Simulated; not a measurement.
# Yb3KAl, PBE: a self-consistent calculation at fixed positions

Program: an electronic-structure code (development build), plane waves with its own PAW datasets. The cell is a known structure type with other elements put in, at an estimated volume. It was generated, and needn't be a real material.

## Input

Lengths are in Å, energies in eV and positions fractional. Keys for the starting density, mixing and convergence are left out.

```yaml
crystal:
  lattice:
    - [4.766178, 0.0, 0.0]
    - [0.0, 4.766178, 0.0]
    - [0.0, 0.0, 4.766178]
  atoms:
    - { symbol: Yb, position: [0.5, 0.0, 0.0] }
    - { symbol: Yb, position: [0.0, 0.5, 0.0] }
    - { symbol: Yb, position: [0.0, 0.0, 0.5] }
    - { symbol: K, position: [0.5, 0.5, 0.5] }
    - { symbol: Al, position: [0.0, 0.0, 0.0] }
kpoints:
  mp_grid: { grid: [4, 4, 4], shift: [0.0, 0.0, 0.0] }
magnetization:
  spin_polarized: false
scf:
  occupations: { method: gaussian, width: 0.1577 }
  lower_state_search: "off"
hamiltonian:
  pseudopotentials: { kind: paw }
  xc: pbe
basis:
  ecutwfc: 420
```

## Result

- Free energy: -43452.0044 eV per cell, -8690.4009 eV per atom (its zero depends on the PAW datasets)
- Energy extrapolated to zero smearing: -43451.9696 eV per cell
- Valence electrons: 84
- k-points at the start of the run: 10
- Spin: not polarised

Electrons near each atom are the smooth valence density's integral over a sphere (radii in Å: Yb 1.40, K 1.40, Al 1.40). The spheres may overlap, only waves up to 11 Å⁻¹ are summed, and the values aren't ionic charges.

| Atom | Electrons |
|---|---|
| Yb 1 | 22.49 |
| Yb 2 | 22.49 |
| Yb 3 | 22.49 |
| K 4 | 8.02 |
| Al 5 | 3.40 |

Long-wave Fourier components of the smooth valence density, as its integral over the cell times exp(-iG·r), in electrons:

| h k l | d, Å | Re | Im |
|---|---|---|---|
| 0 0 1 | 4.766 | 15.2 | 0.00 |
| 0 1 0 | 4.766 | 15.2 | 0.00 |
| 1 0 0 | 4.766 | 15.2 | 0.00 |
| 0 1 1 | 3.370 | -11.0 | 0.00 |
| 0 1 -1 | 3.370 | -11.0 | 0.00 |
| 1 0 1 | 3.370 | -11.0 | 0.00 |
| 1 0 -1 | 3.370 | -11.0 | 0.00 |
| 1 1 0 | 3.370 | -11.0 | 0.00 |
| 1 -1 0 | 3.370 | -11.0 | 0.00 |
| 1 1 1 | 2.752 | -50.9 | 0.00 |
| 1 1 -1 | 2.752 | -50.9 | 0.00 |
| 1 -1 1 | 2.752 | -50.9 | 0.00 |
| 1 -1 -1 | 2.752 | -50.9 | 0.00 |
| 0 0 2 | 2.383 | 45.8 | 0.00 |

This state isn't known to be the ground state.
